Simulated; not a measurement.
# Lu2Br2O2Se, r2SCAN: a self-consistent calculation at fixed positions

Program: an electronic-structure code (development build), plane waves with its own PAW datasets. The cell is a crystal's, with a point defect. It was generated, and needn't be a real material.

## Input

Lengths are in Å, energies in eV and positions fractional. Keys for the starting density, mixing and convergence are left out.

```yaml
crystal:
  lattice:
    - [3.906316, -0.036054, 0.079511]
    - [-0.036054, 4.020505, 0.094711]
    - [0.176442, 0.210172, 9.108675]
  atoms:
    - { symbol: Lu, position: [0.730979, 0.733599, 0.368544] }
    - { symbol: Lu, position: [0.248056, 0.223698, 0.62754] }
    - { symbol: Br, position: [0.251386, 0.211154, 0.166832] }
    - { symbol: Br, position: [0.733911, 0.756012, 0.82259] }
    - { symbol: O, position: [0.725796, 0.256034, 0.491228] }
    - { symbol: O, position: [0.28331, 0.753957, 0.50908] }
    - { symbol: Se, position: [0.275811, 0.759764, 0.990229] }
kpoints:
  mp_grid: { grid: [5, 5, 2], shift: [0.0, 0.5, 0.0] }
magnetization:
  spin_polarized: false
scf:
  occupations: { method: cold, width: 0.0183 }
  lower_state_search: "off"
hamiltonian:
  pseudopotentials: { kind: paw }
  xc: r2scan
basis:
  ecutwfc: 500
```

## Result

- Free energy: -41694.8843 eV per cell, -5956.4120 eV per atom (its zero depends on the PAW datasets)
- Energy extrapolated to zero smearing: -41694.8843 eV per cell
- Valence electrons: 92
- k-points at the start of the run: 26
- Spin: not polarised

Electrons near each atom are the smooth valence density's integral over a sphere (radii in Å: Lu 1.40, Br 1.40, O 0.95, Se 1.40). The spheres may overlap, only waves up to 11 Å⁻¹ are summed, and the values aren't ionic charges.

| Atom | Electrons |
|---|---|
| Lu 1 | 22.82 |
| Lu 2 | 22.80 |
| Br 3 | 6.19 |
| Br 4 | 6.26 |
| O 5 | 5.74 |
| O 6 | 5.74 |
| Se 7 | 15.18 |

Long-wave Fourier components of the smooth valence density, as its integral over the cell times exp(-iG·r), in electrons:

| h k l | d, Å | Re | Im |
|---|---|---|---|
| 0 0 1 | 9.096 | -23.0 | 0.71 |
| 0 0 2 | 4.548 | 16.5 | 1.20 |
| 0 1 0 | 4.017 | 3.15 | 12.9 |
| 1 0 0 | 3.904 | -6.47 | -12.5 |
| 0 1 1 | 3.740 | 19.8 | 15.3 |
| 1 0 1 | 3.641 | 22.9 | -10.5 |
| 0 1 -1 | 3.612 | -18.7 | 8.97 |
| 1 0 -1 | 3.536 | -20.7 | -13.0 |
| 0 1 2 | 3.084 | -39.4 | 4.65 |
| 0 0 3 | 3.032 | 22.4 | 2.53 |
| 1 0 2 | 3.023 | -41.7 | -14.3 |
| 0 1 -2 | 2.942 | 38.5 | 14.3 |
| 1 0 -2 | 2.905 | 34.5 | -9.09 |
| 1 -1 0 | 2.827 | 18.8 | -1.46 |

This state isn't known to be the ground state.
